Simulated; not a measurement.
# Co4Ge12, PBE: a self-consistent calculation at fixed positions

Program: an electronic-structure code (development build), plane waves with its own PAW datasets. The cell is disordered. It was generated, and needn't be a real material.

## Input

Lengths are in Å, energies in eV and positions fractional. Keys for the starting density, mixing and convergence are left out.

```yaml
crystal:
  lattice:
    - [6.811337, -0.729415, 0.476205]
    - [-0.084733, 6.685462, -0.010863]
    - [0.558105, 0.017915, 5.736598]
  atoms:
    - { symbol: Co, position: [0.135334, 0.754832, 0.098238] }
    - { symbol: Co, position: [0.050718, 0.877831, 0.616639] }
    - { symbol: Co, position: [0.247701, 0.567766, 0.646418] }
    - { symbol: Co, position: [0.739264, 0.623577, 0.869012] }
    - { symbol: Ge, position: [0.50249, 0.898384, 0.954262] }
    - { symbol: Ge, position: [0.857615, 0.586549, 0.422205] }
    - { symbol: Ge, position: [0.492837, 0.543146, 0.257678] }
    - { symbol: Ge, position: [0.722156, 0.007809, 0.564369] }
    - { symbol: Ge, position: [0.243231, 0.22267, 0.399701] }
    - { symbol: Ge, position: [0.947472, 0.289429, 0.716797] }
    - { symbol: Ge, position: [0.574328, 0.338699, 0.63588] }
    - { symbol: Ge, position: [0.864816, 0.972474, 0.019725] }
    - { symbol: Ge, position: [0.40953, 0.88675, 0.400179] }
    - { symbol: Ge, position: [0.00333, 0.327609, 0.141516] }
    - { symbol: Ge, position: [0.260059, 0.129842, 0.846183] }
    - { symbol: Ge, position: [0.623027, 0.203191, 0.219216] }
kpoints:
  mp_grid: { grid: [3, 3, 3], shift: [0.0, 0.5, 0.0] }
magnetization:
  spin_polarized: false
scf:
  occupations: { method: fermi_dirac }
  lower_state_search: "off"
hamiltonian:
  pseudopotentials: { kind: paw }
  xc: pbe
basis:
  ecutwfc: 420
```

## Result

- Free energy: -72035.2560 eV per cell, -4502.2035 eV per atom (its zero depends on the PAW datasets)
- Energy extrapolated to zero smearing: -72035.0035 eV per cell
- Valence electrons: 236
- k-points at the start of the run: 14
- Spin: not polarised

Electrons near each atom are the smooth valence density's integral over a sphere (radii in Å: Co 1.39, Ge 1.40). The spheres may overlap, only waves up to 11 Å⁻¹ are summed, and the values aren't ionic charges.

| Atom | Electrons |
|---|---|
| Co 1 | 16.32 |
| Co 2 | 16.64 |
| Co 3 | 16.39 |
| Co 4 | 16.48 |
| Ge 5 | 13.17 |
| Ge 6 | 13.02 |
| Ge 7 | 13.06 |
| Ge 8 | 13.19 |
| Ge 9 | 13.15 |
| Ge 10 | 13.13 |
| Ge 11 | 13.18 |
| Ge 12 | 13.17 |
| Ge 13 | 13.24 |
| Ge 14 | 13.09 |
| Ge 15 | 13.03 |
| Ge 16 | 13.29 |

Long-wave Fourier components of the smooth valence density, as its integral over the cell times exp(-iG·r), in electrons:

| h k l | d, Å | Re | Im |
|---|---|---|---|
| 1 0 0 | 6.724 | 6.71 | 0.94 |
| 0 1 0 | 6.637 | 6.86 | 3.64 |
| 0 0 1 | 5.684 | -9.95 | 9.11 |
| 1 -1 0 | 5.037 | -5.29 | -7.35 |
| 1 0 1 | 4.746 | 3.65 | 22.2 |
| 1 1 0 | 4.462 | 3.58 | -0.11 |
| 0 1 1 | 4.361 | 7.71 | 13.5 |
| 0 1 -1 | 4.274 | 11.9 | 6.11 |
| 1 0 -1 | 4.024 | 9.08 | -4.19 |
| 1 -1 1 | 3.992 | 1.51 | 19.5 |
| 1 1 1 | 3.742 | -5.66 | -16.0 |
| 1 -1 -1 | 3.581 | -0.28 | -7.35 |
| 2 0 0 | 3.362 | -1.54 | -9.04 |
| 0 2 0 | 3.319 | -4.00 | 2.04 |

This state isn't known to be the ground state.
